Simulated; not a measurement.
# Ag2Se4V2, PBE with spin-orbit coupling: a self-consistent calculation at fixed positions

Program: an electronic-structure code (development build), plane waves with its own PAW datasets. The cell is a known structure type with other elements put in, at an estimated volume. It was generated, and needn't be a real material.

## Input

Lengths are in Å, energies in eV and positions fractional. Keys for the starting density, mixing and convergence are left out.

```yaml
crystal:
  lattice:
    - [0.0, 5.890394, 0.0]
    - [5.890394, 0.0, 0.0]
    - [2.945197, 2.945197, -5.315793]
  atoms:
    - { symbol: Ag, position: [0.0, 0.0, 0.0] }
    - { symbol: Ag, position: [0.75, 0.25, 0.5] }
    - { symbol: Se, position: [0.375, 0.395, 0.75] }
    - { symbol: Se, position: [0.605, 0.125, 0.25] }
    - { symbol: Se, position: [0.875, 0.855, 0.75] }
    - { symbol: Se, position: [0.145, 0.625, 0.25] }
    - { symbol: V, position: [0.5, 0.5, 0.0], spin: 2, spin_axis: [0.43612, 0.43612, -0.78715] }
    - { symbol: V, position: [0.25, 0.75, 0.5], spin: 2, spin_axis: [0.43612, 0.43612, -0.78715] }
kpoints:
  mp_grid: { grid: [4, 4, 4], shift: [0.0, 0.0, 0.5] }
magnetization:
  noncollinear: true
  spin_orbit: true
scf:
  occupations: { method: fermi_dirac }
hamiltonian:
  pseudopotentials: { kind: paw_fr }
  xc: pbe
basis:
  ecutwfc: 420
```

## Result

- Free energy: -42890.1820 eV per cell, -5361.2728 eV per atom (its zero depends on the PAW datasets)
- Energy extrapolated to zero smearing: -42890.1260 eV per cell
- Valence electrons: 128
- k-points at the start of the run: 32
- Spin: spinor wavefunctions
- Total spin moment of the cell: about (2.8, 2.8, -0.4) μB

Electrons near each atom are the smooth valence density's integral over a sphere (radii in Å: Ag 1.40, Se 1.40, V 1.40). The spheres may overlap, only waves up to 11 Å⁻¹ are summed, and the values aren't ionic charges. The spin moments are the program's own, under a smooth weight round each atom that overlaps its neighbours', so an atom can show some of a neighbour's spin and they needn't add up to the total.

| Atom | Electrons | Spin moment (x, y, z), μB |
|---|---|---|
| Ag 1 | 18.19 | -0.01, -0.01, 0.00 |
| Ag 2 | 18.19 | -0.01, -0.01, 0.00 |
| Se 3 | 15.25 | -0.02, -0.02, 0.00 |
| Se 4 | 15.25 | -0.02, -0.02, 0.00 |
| Se 5 | 15.25 | -0.02, -0.02, 0.00 |
| Se 6 | 15.25 | -0.02, -0.02, 0.00 |
| V 7 | 12.23 | 1.22, 1.22, -0.17 |
| V 8 | 12.23 | 1.22, 1.22, -0.17 |

Long-wave Fourier components of the smooth valence density, as its integral over the cell times exp(-iG·r), in electrons:

| h k l | d, Å | Re | Im |
|---|---|---|---|
| 0 1 0 | 5.152 | 2.99 | -2.99 |
| 0 1 1 | 5.152 | 2.99 | 2.99 |
| 1 0 0 | 5.152 | 2.99 | 2.99 |
| 1 0 1 | 5.152 | 2.99 | -2.99 |
| 1 1 0 | 3.279 | 44.4 | 45.7 |
| 1 1 2 | 3.279 | 44.4 | -45.7 |
| 1 -1 1 | 3.279 | 44.4 | 45.7 |
| 1 -1 -1 | 3.279 | 44.4 | -45.7 |
| 0 1 2 | 3.037 | 6.30 | -6.30 |
| 0 1 -1 | 3.037 | 6.30 | 6.30 |
| 1 0 2 | 3.037 | 6.30 | 6.30 |
| 1 0 -1 | 3.037 | 6.30 | -6.30 |
| 0 2 1 | 2.945 | -0.98 | 0.00 |
| 2 0 1 | 2.945 | -0.98 | 0.00 |

This state isn't known to be the ground state.
